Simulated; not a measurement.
# Ag6AsK, r2SCAN: a self-consistent calculation at fixed positions

Program: an electronic-structure code (development build), plane waves with its own PAW datasets. The cell is a known structure type with other elements put in, at an estimated volume. It was generated, and needn't be a real material.

## Input

Lengths are in Å, energies in eV and positions fractional. Keys for the starting density, mixing and convergence are left out.

```yaml
crystal:
  lattice:
    - [4.115828, 2.376275, 2.700223]
    - [-4.115828, 2.376275, 2.700223]
    - [0.0, -4.75255, 2.700223]
  atoms:
    - { symbol: Ag, position: [0.265, 0.265, 0.926] }
    - { symbol: Ag, position: [0.926, 0.265, 0.265] }
    - { symbol: Ag, position: [0.265, 0.926, 0.265] }
    - { symbol: Ag, position: [0.074, 0.735, 0.735] }
    - { symbol: Ag, position: [0.735, 0.735, 0.074] }
    - { symbol: Ag, position: [0.735, 0.074, 0.735] }
    - { symbol: As, position: [0.0, 0.0, 0.0] }
    - { symbol: K, position: [0.5, 0.5, 0.5] }
kpoints:
  mp_grid: { grid: [4, 4, 4], shift: [0.5, 0.5, 0.5] }
magnetization:
  spin_polarized: false
scf:
  occupations: { method: cold, width: 0.0103 }
  lower_state_search: "off"
hamiltonian:
  pseudopotentials: { kind: paw }
  xc: r2scan
basis:
  ecutwfc: 500
```

## Result

- Free energy: -52016.6973 eV per cell, -6502.0872 eV per atom (its zero depends on the PAW datasets)
- Energy extrapolated to zero smearing: -52016.6972 eV per cell
- Valence electrons: 138
- k-points at the start of the run: 10
- Spin: not polarised

Electrons near each atom are the smooth valence density's integral over a sphere (radii in Å: Ag 1.40, As 1.40, K 1.40). The spheres may overlap, only waves up to 11 Å⁻¹ are summed, and the values aren't ionic charges.

| Atom | Electrons |
|---|---|
| Ag 1 | 18.50 |
| Ag 2 | 18.50 |
| Ag 3 | 18.50 |
| Ag 4 | 18.50 |
| Ag 5 | 18.50 |
| Ag 6 | 18.50 |
| As 7 | 18.02 |
| K 8 | 7.96 |

Long-wave Fourier components of the smooth valence density, as its integral over the cell times exp(-iG·r), in electrons:

| h k l | d, Å | Re | Im |
|---|---|---|---|
| 0 0 1 | 5.352 | 29.1 | 0.00 |
| 0 1 0 | 5.352 | 29.1 | 0.00 |
| 1 0 0 | 5.352 | 29.1 | 0.00 |
| 0 1 -1 | 4.116 | 16.4 | 0.00 |
| 1 0 -1 | 4.116 | 16.4 | 0.00 |
| 1 -1 0 | 4.116 | 16.4 | 0.00 |
| 0 1 1 | 3.522 | 9.56 | 0.00 |
| 1 0 1 | 3.522 | 9.56 | 0.00 |
| 1 1 0 | 3.522 | 9.56 | 0.00 |
| 1 1 -1 | 3.263 | 31.7 | 0.00 |
| 1 -1 1 | 3.263 | 31.7 | 0.00 |
| 1 -1 -1 | 3.263 | 31.7 | 0.00 |
| 1 1 1 | 2.700 | -61.9 | 0.00 |
| 0 0 2 | 2.676 | -17.6 | 0.00 |

This state isn't known to be the ground state.
